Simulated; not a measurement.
# F6Br2, revPBE: a self-consistent calculation at fixed positions

Program: an electronic-structure code (development build), plane waves with its own PAW datasets. The cell is strained, with displaced atoms. It was generated, and needn't be a real material.

## Input

Lengths are in Å, energies in eV and positions fractional. Keys for the starting density, mixing and convergence are left out.

```yaml
crystal:
  lattice:
    - [2.550558, 3.418678, -0.036093]
    - [2.651782, -3.492327, 0.079468]
    - [-0.054057, 0.104788, -7.008897]
  atoms:
    - { symbol: F, position: [0.114276, 0.874901, 0.028737] }
    - { symbol: F, position: [0.870308, 0.116197, 0.522114] }
    - { symbol: F, position: [0.563076, 0.433362, 0.787172] }
    - { symbol: F, position: [0.429666, 0.534523, 0.281484] }
    - { symbol: F, position: [0.242507, 0.759189, 0.695752] }
    - { symbol: F, position: [0.754321, 0.24339, 0.191308] }
    - { symbol: Br, position: [0.336326, 0.655131, 0.927116] }
    - { symbol: Br, position: [0.65352, 0.346203, 0.436599] }
kpoints:
  mp_grid: { grid: [5, 4, 3], shift: [0.0, 0.0, 0.5] }
magnetization:
  spin_polarized: false
scf:
  occupations: { method: fermi_dirac }
hamiltonian:
  pseudopotentials: { kind: paw }
  xc: revpbe
basis:
  ecutwfc: 420
```

## Result

- Free energy: -10423.5889 eV per cell, -1302.9486 eV per atom (its zero depends on the PAW datasets)
- Energy extrapolated to zero smearing: -10423.5888 eV per cell
- Valence electrons: 56
- k-points at the start of the run: 31
- Spin: not polarised

Electrons near each atom are the smooth valence density's integral over a sphere (radii in Å: F 0.96, Br 1.40). The spheres may overlap, only waves up to 11 Å⁻¹ are summed, and the values aren't ionic charges.

| Atom | Electrons |
|---|---|
| F 1 | 6.80 |
| F 2 | 6.78 |
| F 3 | 6.74 |
| F 4 | 6.73 |
| F 5 | 6.68 |
| F 6 | 6.65 |
| Br 7 | 7.46 |
| Br 8 | 7.25 |

Long-wave Fourier components of the smooth valence density, as its integral over the cell times exp(-iG·r), in electrons:

| h k l | d, Å | Re | Im |
|---|---|---|---|
| 0 0 1 | 7.005 | 0.24 | 0.01 |
| 0 1 0 | 4.212 | -6.69 | -0.94 |
| 1 0 0 | 4.099 | -6.22 | 0.05 |
| 0 1 -1 | 3.661 | 8.12 | 7.97 |
| 0 1 1 | 3.561 | -8.61 | 8.29 |
| 1 0 1 | 3.548 | 7.54 | -8.12 |
| 1 0 -1 | 3.528 | -6.86 | -7.65 |
| 0 0 2 | 3.503 | -3.97 | -1.34 |
| 1 -1 0 | 3.453 | -4.75 | -0.95 |
| 1 -1 1 | 3.137 | 4.23 | -8.14 |
| 1 -1 -1 | 3.060 | -4.36 | -6.55 |
| 0 1 -2 | 2.736 | 13.4 | 9.19 |
| 1 0 2 | 2.671 | 13.7 | -7.09 |
| 1 0 -2 | 2.654 | 13.3 | 8.96 |

This state isn't known to be the ground state.
